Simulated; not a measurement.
# Ni4In2O8, PBE: a self-consistent calculation at fixed positions

Program: an electronic-structure code (development build), plane waves with its own PAW datasets. The cell is a known structure type with other elements put in, at an estimated volume. It was generated, and needn't be a real material.

## Input

Lengths are in Å, energies in eV and positions fractional. Keys for the starting density, mixing and convergence are left out.

```yaml
crystal:
  lattice:
    - [0.0, 4.19269137, 4.19269137]
    - [4.19269137, 0.0, 4.19269137]
    - [4.19269137, 4.19269137, 0.0]
  atoms:
    - { symbol: Ni, position: [0.625, 0.625, 0.625], spin: 2.0 }
    - { symbol: Ni, position: [0.125, 0.625, 0.625], spin: 2.0 }
    - { symbol: Ni, position: [0.625, 0.625, 0.125], spin: 2.0 }
    - { symbol: Ni, position: [0.625, 0.125, 0.625], spin: 2.0 }
    - { symbol: In, position: [0.0, 0.0, 0.0] }
    - { symbol: In, position: [0.25, 0.25, 0.25] }
    - { symbol: O, position: [0.368, 0.368, 0.368] }
    - { symbol: O, position: [0.354, 0.882, 0.882] }
    - { symbol: O, position: [0.368, 0.368, 0.896] }
    - { symbol: O, position: [0.882, 0.354, 0.882] }
    - { symbol: O, position: [0.896, 0.368, 0.368] }
    - { symbol: O, position: [0.882, 0.882, 0.882] }
    - { symbol: O, position: [0.368, 0.896, 0.368] }
    - { symbol: O, position: [0.882, 0.882, 0.354] }
kpoints:
  mp_grid: { grid: [4, 4, 4], shift: [0.0, 0.0, 0.0] }
magnetization:
  spin_polarized: true
scf:
  occupations: { method: cold, width: 0.0121 }
hamiltonian:
  pseudopotentials: { kind: paw }
  xc: pbe
basis:
  ecutwfc: 420
```

## Result

- Free energy: -39071.4523 eV per cell, -2790.8180 eV per atom (its zero depends on the PAW datasets)
- Energy extrapolated to zero smearing: -39071.4524 eV per cell
- Valence electrons: 146
- k-points at the start of the run: 8
- Spin: collinear
- Total spin moment of the cell: about 6.0 μB

Electrons near each atom are the smooth valence density's integral over a sphere (radii in Å: Ni 1.38, In 1.40, O 0.95). The spheres may overlap, only waves up to 11 Å⁻¹ are summed, and the values aren't ionic charges. The spin moments are the program's own, from other spheres that don't overlap.

| Atom | Electrons | Spin moment, μB |
|---|---|---|
| Ni 1 | 17.34 | 1.27 |
| Ni 2 | 17.34 | 1.27 |
| Ni 3 | 17.34 | 1.27 |
| Ni 4 | 17.34 | 1.27 |
| In 5 | 14.40 | 0.00 |
| In 6 | 14.40 | 0.00 |
| O 7 | 5.81 | 0.09 |
| O 8 | 5.81 | 0.09 |
| O 9 | 5.81 | 0.09 |
| O 10 | 5.81 | 0.09 |
| O 11 | 5.81 | 0.09 |
| O 12 | 5.81 | 0.09 |
| O 13 | 5.81 | 0.09 |
| O 14 | 5.81 | 0.09 |

Long-wave Fourier components of the smooth valence density, as its integral over the cell times exp(-iG·r), in electrons:

| h k l | d, Å | Re | Im |
|---|---|---|---|
| 0 0 1 | 4.841 | -10.2 | 10.2 |
| 0 1 0 | 4.841 | -10.2 | 10.2 |
| 1 0 0 | 4.841 | -10.2 | 10.2 |
| 1 1 1 | 4.841 | -10.2 | -10.2 |
| 0 1 -1 | 2.965 | 15.1 | 0.00 |
| 1 0 -1 | 2.965 | 15.1 | 0.00 |
| 1 1 2 | 2.965 | 15.1 | 0.00 |
| 1 2 1 | 2.965 | 15.1 | 0.00 |
| 1 -1 0 | 2.965 | 15.1 | 0.00 |
| 2 1 1 | 2.965 | 15.1 | 0.00 |
| 0 1 2 | 2.528 | 24.4 | 24.4 |
| 0 2 1 | 2.528 | 24.4 | 24.4 |
| 1 0 2 | 2.528 | 24.4 | 24.4 |
| 1 1 -1 | 2.528 | 24.4 | -24.4 |

This state isn't known to be the ground state.
